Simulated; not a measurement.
# Te2, PBEsol: a self-consistent calculation at fixed positions

Program: an electronic-structure code (development build), plane waves with its own PAW datasets. The system is an isolated atom, molecule or cluster in a periodic box.

## Input

Lengths are in Å, energies in eV and positions fractional. Keys for the starting density, mixing and convergence are left out.

```yaml
crystal:
  lattice:
    - [12.849877, 0.0, 0.0]
    - [0.0, 13.96093, 0.0]
    - [0.0, 0.0, 8.581081]
  atoms:
    - { symbol: Te, position: [0.033143, 0.688477, 0.899105] }
    - { symbol: Te, position: [0.926448, 0.510849, 0.905118] }
kpoints:
  mp_grid: { grid: [1, 1, 1], shift: [0.0, 0.0, 0.0] }
magnetization:
  spin_polarized: false
scf:
  occupations: { method: fermi_dirac }
  lower_state_search: "off"
hamiltonian:
  pseudopotentials: { kind: paw }
  xc: pbesol
basis:
  ecutwfc: 420
```

## Result

- Free energy: -13800.5204 eV per cell, -6900.2602 eV per atom (its zero depends on the PAW datasets)
- Energy extrapolated to zero smearing: -13800.3818 eV per cell
- Valence electrons: 32
- k-points at the start of the run: 1
- Spin: not polarised

Electrons near each atom are the smooth valence density's integral over a sphere (radii in Å: Te 1.40). The spheres may overlap, only waves up to 11 Å⁻¹ are summed, and the values aren't ionic charges.

| Atom | Electrons |
|---|---|
| Te 1 | 13.89 |
| Te 2 | 13.89 |

Long-wave Fourier components of the smooth valence density, as its integral over the cell times exp(-iG·r), in electrons:

| h k l | d, Å | Re | Im |
|---|---|---|---|
| 0 1 0 | 13.961 | -21.4 | 15.5 |
| 1 0 0 | 12.850 | 28.9 | 3.69 |
| 1 1 0 | 9.455 | -16.6 | 9.05 |
| 1 -1 0 | 9.455 | -21.3 | -19.9 |
| 0 0 1 | 8.581 | 24.1 | 17.0 |
| 0 1 1 | 7.311 | -24.6 | 0.28 |
| 0 1 -1 | 7.311 | -7.79 | 22.8 |
| 1 0 1 | 7.136 | 20.0 | 18.3 |
| 1 0 -1 | 7.136 | 23.6 | -12.5 |
| 0 2 0 | 6.981 | 3.95 | -12.0 |
| 2 0 0 | 6.425 | 21.1 | 5.48 |
| 1 1 1 | 6.354 | -17.8 | -2.07 |
| 1 1 -1 | 6.354 | -7.52 | 15.3 |
| 1 -1 1 | 6.354 | -5.41 | -26.3 |

This state isn't known to be the ground state.
